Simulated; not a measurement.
# O4F4La4, r2SCAN: a self-consistent calculation at fixed positions

Program: an electronic-structure code (development build), plane waves with its own PAW datasets. The cell is a known structure type with other elements put in, at an estimated volume. It was generated, and needn't be a real material.

## Input

Lengths are in Å, energies in eV and positions fractional. Keys for the starting density, mixing and convergence are left out.

```yaml
crystal:
  lattice:
    - [9.237835, 0.0, 0.0]
    - [0.0, 4.26754, 0.0]
    - [0.0, 0.0, 5.708447]
  atoms:
    - { symbol: O, position: [0.0542, 0.75, 0.0903] }
    - { symbol: O, position: [0.4458, 0.25, 0.5903] }
    - { symbol: O, position: [0.5542, 0.75, 0.4097] }
    - { symbol: O, position: [0.9458, 0.25, 0.9097] }
    - { symbol: F, position: [0.2662, 0.25, 0.0473] }
    - { symbol: F, position: [0.2338, 0.75, 0.5473] }
    - { symbol: F, position: [0.7662, 0.25, 0.4527] }
    - { symbol: F, position: [0.7338, 0.75, 0.9527] }
    - { symbol: La, position: [0.07071, 0.25, 0.21242] }
    - { symbol: La, position: [0.42929, 0.75, 0.71242] }
    - { symbol: La, position: [0.57071, 0.25, 0.28758] }
    - { symbol: La, position: [0.92929, 0.75, 0.78758] }
kpoints:
  mp_grid: { grid: [2, 4, 3], shift: [0.5, 0.5, 0.0] }
magnetization:
  spin_polarized: false
scf:
  occupations: { method: fermi_dirac, width: 0.0788 }
  lower_state_search: "off"
hamiltonian:
  pseudopotentials: { kind: paw }
  xc: r2scan
basis:
  ecutwfc: 500
```

## Result

- Free energy: -30591.5068 eV per cell, -2549.2922 eV per atom (its zero depends on the PAW datasets)
- Energy extrapolated to zero smearing: -30591.5068 eV per cell
- Valence electrons: 96
- k-points at the start of the run: 4
- Spin: not polarised

Electrons near each atom are the smooth valence density's integral over a sphere (radii in Å: O 0.95, F 0.96, La 1.40). The spheres may overlap, only waves up to 11 Å⁻¹ are summed, and the values aren't ionic charges.

| Atom | Electrons |
|---|---|
| O 1 | 5.84 |
| O 2 | 5.84 |
| O 3 | 5.84 |
| O 4 | 5.84 |
| F 5 | 6.78 |
| F 6 | 6.78 |
| F 7 | 6.78 |
| F 8 | 6.78 |
| La 9 | 8.65 |
| La 10 | 8.65 |
| La 11 | 8.65 |
| La 12 | 8.65 |

Long-wave Fourier components of the smooth valence density, as its integral over the cell times exp(-iG·r), in electrons:

| h k l | d, Å | Re | Im |
|---|---|---|---|
| 1 0 1 | 4.856 | 21.5 | 0.00 |
| 1 0 -1 | 4.856 | 21.5 | 0.00 |
| 2 0 0 | 4.619 | 9.10 | 0.00 |
| 2 0 1 | 3.591 | -21.6 | 0.00 |
| 2 0 -1 | 3.591 | 21.6 | 0.00 |
| 0 1 1 | 3.418 | -15.5 | 0.00 |
| 0 1 -1 | 3.418 | 15.5 | 0.00 |
| 1 1 1 | 3.206 | -18.1 | 0.00 |
| 1 1 -1 | 3.206 | -18.1 | 0.00 |
| 1 -1 1 | 3.206 | 18.1 | 0.00 |
| 1 -1 -1 | 3.206 | 18.1 | 0.00 |
| 2 1 0 | 3.135 | 3.00 | 0.00 |
| 2 -1 0 | 3.135 | -3.00 | 0.00 |
| 0 0 2 | 2.854 | 11.7 | 0.00 |

This state isn't known to be the ground state.
